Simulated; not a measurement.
# SiCs2F6, PBE: a self-consistent calculation at fixed positions

Program: an electronic-structure code (development build), plane waves with its own PAW datasets. The cell is a slab in vacuum. It was generated, and needn't be a real material.

## Input

Lengths are in Å, energies in eV and positions fractional. Keys for the starting density, mixing and convergence are left out.

```yaml
crystal:
  lattice:
    - [6.302323, 0.0, 0.0]
    - [3.105562, 5.391973, 0.0]
    - [0.0, 0.0, 19.70826649]
  atoms:
    - { symbol: Si, position: [0.157727, 0.16828, 0.49485243] }
    - { symbol: Cs, position: [0.514596, 0.514655, 0.5687089] }
    - { symbol: Cs, position: [0.865204, 0.823063, 0.4312911] }
    - { symbol: F, position: [0.35258, 0.299433, 0.44566826] }
    - { symbol: F, position: [0.025504, 0.47345, 0.54910095] }
    - { symbol: F, position: [0.015617, 0.011754, 0.54346824] }
    - { symbol: F, position: [0.312548, 0.874701, 0.44641687] }
    - { symbol: F, position: [0.417315, 0.037305, 0.54847653] }
    - { symbol: F, position: [0.88695, 0.273022, 0.45037813] }
kpoints:
  mp_grid: { grid: [4, 4, 1], shift: [0.5, 0.5, 0.0] }
magnetization:
  spin_polarized: false
scf:
  occupations: { method: cold, width: 0.2406 }
  lower_state_search: "off"
hamiltonian:
  pseudopotentials: { kind: paw }
  xc: pbe
efield:
  axis: 3
  dipole_correction: true
basis:
  ecutwfc: 420
```

## Result

- Free energy: -16837.0079 eV per cell, -1870.7787 eV per atom (its zero depends on the PAW datasets)
- Energy extrapolated to zero smearing: -16837.0079 eV per cell
- Valence electrons: 64
- k-points at the start of the run: 8
- Spin: not polarised

Electrons near each atom are the smooth valence density's integral over a sphere (radii in Å: Si 1.40, Cs 1.40, F 0.96). The spheres may overlap, only waves up to 11 Å⁻¹ are summed, and the values aren't ionic charges.

| Atom | Electrons |
|---|---|
| Si 1 | 4.95 |
| Cs 2 | 6.69 |
| Cs 3 | 6.70 |
| F 4 | 6.65 |
| F 5 | 6.66 |
| F 6 | 6.71 |
| F 7 | 6.71 |
| F 8 | 6.73 |
| F 9 | 6.74 |

Long-wave Fourier components of the smooth valence density, as its integral over the cell times exp(-iG·r), in electrons:

| h k l | d, Å | Re | Im |
|---|---|---|---|
| 0 0 1 | 19.708 | -59.5 | -0.82 |
| 0 0 2 | 9.854 | 47.4 | 1.38 |
| 0 0 3 | 6.569 | -30.4 | -1.48 |
| 1 0 0 | 5.461 | 5.07 | -8.91 |
| 1 1 0 | 5.421 | -1.56 | -6.74 |
| 0 1 0 | 5.392 | 5.95 | -7.19 |
| 1 0 1 | 5.263 | -4.48 | 7.20 |
| 1 0 -1 | 5.263 | -5.64 | 10.1 |
| 1 1 1 | 5.227 | 3.31 | 7.33 |
| 1 1 -1 | 5.227 | -0.04 | 6.06 |
| 0 1 1 | 5.201 | -5.60 | 4.73 |
| 0 1 -1 | 5.201 | -6.22 | 9.61 |
| 0 0 4 | 4.927 | 12.3 | 1.08 |
| 1 0 2 | 4.777 | 4.09 | -5.83 |

This state isn't known to be the ground state.
